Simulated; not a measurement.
# PdSbAs, r2SCAN: a self-consistent calculation at fixed positions

Program: an electronic-structure code (development build), plane waves with its own PAW datasets. The cell is a known structure type with other elements put in, then strained and with its atoms displaced. It was generated, and needn't be a real material.

## Input

Lengths are in Å, energies in eV and positions fractional. Keys for the starting density, mixing and convergence are left out.

```yaml
crystal:
  lattice:
    - [-0.000241, 3.196897, 3.221446]
    - [3.232086, 0.003896, 3.217308]
    - [3.218598, 3.179271, 0.017385]
  atoms:
    - { symbol: Pd, position: [0.573106, 0.470597, 0.473113] }
    - { symbol: Sb, position: [0.008436, 0.95135, 0.02043] }
    - { symbol: As, position: [0.225766, 0.233397, 0.256506] }
kpoints:
  mp_grid: { grid: [5, 5, 5], shift: [0.5, 0.5, 0.0] }
magnetization:
  spin_polarized: false
scf:
  occupations: { method: fermi_dirac }
  lower_state_search: "off"
hamiltonian:
  pseudopotentials: { kind: paw }
  xc: r2scan
basis:
  ecutwfc: 500
```

## Result

- Free energy: -18348.8008 eV per cell, -6116.2669 eV per atom (its zero depends on the PAW datasets)
- Energy extrapolated to zero smearing: -18348.7869 eV per cell
- Valence electrons: 48
- k-points at the start of the run: 63
- Spin: not polarised

Electrons near each atom are the smooth valence density's integral over a sphere (radii in Å: Pd 1.40, Sb 1.40, As 1.40). The spheres may overlap, only waves up to 11 Å⁻¹ are summed, and the values aren't ionic charges.

| Atom | Electrons |
|---|---|
| Pd 1 | 17.26 |
| Sb 2 | 13.04 |
| As 3 | 14.17 |

Long-wave Fourier components of the smooth valence density, as its integral over the cell times exp(-iG·r), in electrons:

| h k l | d, Å | Re | Im |
|---|---|---|---|
| 1 0 0 | 3.712 | -0.09 | -5.73 |
| 1 1 1 | 3.712 | -5.57 | 13.8 |
| 0 1 0 | 3.705 | -2.22 | -10.6 |
| 0 0 1 | 3.685 | -3.49 | -14.8 |
| 0 1 1 | 3.225 | 10.3 | 5.28 |
| 1 1 0 | 3.211 | 10.7 | -3.71 |
| 1 0 1 | 3.186 | 10.5 | -6.35 |
| 1 2 1 | 2.280 | 22.7 | 6.08 |
| 1 -1 0 | 2.272 | 21.5 | -7.33 |
| 1 0 -1 | 2.271 | 21.8 | -3.19 |
| 2 1 1 | 2.269 | 21.7 | -1.39 |
| 1 1 2 | 2.262 | 23.4 | 1.93 |
| 0 1 -1 | 2.254 | 22.8 | 4.11 |
| 0 2 1 | 1.945 | -2.24 | 5.76 |

This state isn't known to be the ground state.
